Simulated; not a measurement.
# Sm2Tl2, PBE +U: a self-consistent calculation at fixed positions

Program: an electronic-structure code (development build), plane waves with its own PAW datasets. The cell matches entry 1539749 of the Crystallography Open Database, at 0.982 times its volume per atom.

## Input

Lengths are in Å, energies in eV and positions fractional. Keys for the starting density, mixing and convergence are left out.

```yaml
crystal:
  lattice:
    - [5.02714459, 0.0, 0.0]
    - [0.0, 5.02714459, 0.0]
    - [0.0, 0.0, 4.29648386]
  atoms:
    - { symbol: Sm, position: [0.5, 0.5, 0.0], spin: 5.0 }
    - { symbol: Tl, position: [0.0, 0.5, 0.5] }
    - { symbol: Tl, position: [0.5, 0.0, 0.5] }
    - { symbol: Sm, position: [0.0, 0.0, 0.0], spin: 5.0 }
kpoints:
  mp_grid: { grid: [4, 4, 4], shift: [0.5, 0.5, 0.5] }
magnetization:
  spin_polarized: true
scf:
  occupations: { method: fermi_dirac }
hamiltonian:
  pseudopotentials: { kind: paw }
  xc: pbe
  hubbard:
    projectors: all-electron-ortho-atomic
    sites: [{ species: Sm, l: f, u_eff: 3.24 }]
basis:
  ecutwfc: 420
```

## Result

- Free energy: -39377.6523 eV per cell, -9844.4131 eV per atom (its zero depends on the PAW datasets)
- Energy extrapolated to zero smearing: -39377.5742 eV per cell
- Valence electrons: 58
- k-points at the start of the run: 32 (the crystal's symmetry wasn't imposed)
- Spin: collinear
- Total spin moment of the cell: about 12.6 μB

Electrons near each atom are the smooth valence density's integral over a sphere (radii in Å: Sm 1.40, Tl 1.40). The spheres may overlap, only waves up to 11 Å⁻¹ are summed, and the values aren't ionic charges. The spin moments are the program's own, from other spheres that don't overlap.

| Atom | Electrons | Spin moment, μB |
|---|---|---|
| Sm 1 | 13.86 | 5.92 |
| Tl 2 | 11.43 | 0.07 |
| Tl 3 | 11.43 | 0.07 |
| Sm 4 | 13.86 | 5.92 |

Long-wave Fourier components of the smooth valence density, as its integral over the cell times exp(-iG·r), in electrons:

| h k l | d, Å | Re | Im |
|---|---|---|---|
| 0 0 1 | 4.296 | 4.29 | 0.00 |
| 1 1 0 | 3.555 | 3.92 | 0.00 |
| 1 -1 0 | 3.555 | 3.92 | 0.00 |
| 1 1 1 | 2.739 | 28.4 | 0.00 |
| 1 1 -1 | 2.739 | 28.4 | 0.00 |
| 1 -1 1 | 2.739 | 28.4 | 0.00 |
| 1 -1 -1 | 2.739 | 28.4 | 0.00 |
| 0 2 0 | 2.514 | 25.7 | 0.00 |
| 2 0 0 | 2.514 | 25.7 | 0.00 |
| 0 2 1 | 2.170 | 3.43 | 0.00 |
| 0 2 -1 | 2.170 | 3.43 | 0.00 |
| 2 0 1 | 2.170 | 3.43 | 0.00 |
| 2 0 -1 | 2.170 | 3.43 | 0.00 |
| 0 0 2 | 2.148 | 20.3 | 0.00 |

This state isn't known to be the ground state. An open f shell has many self-consistent states, and a run often ends in a higher one.
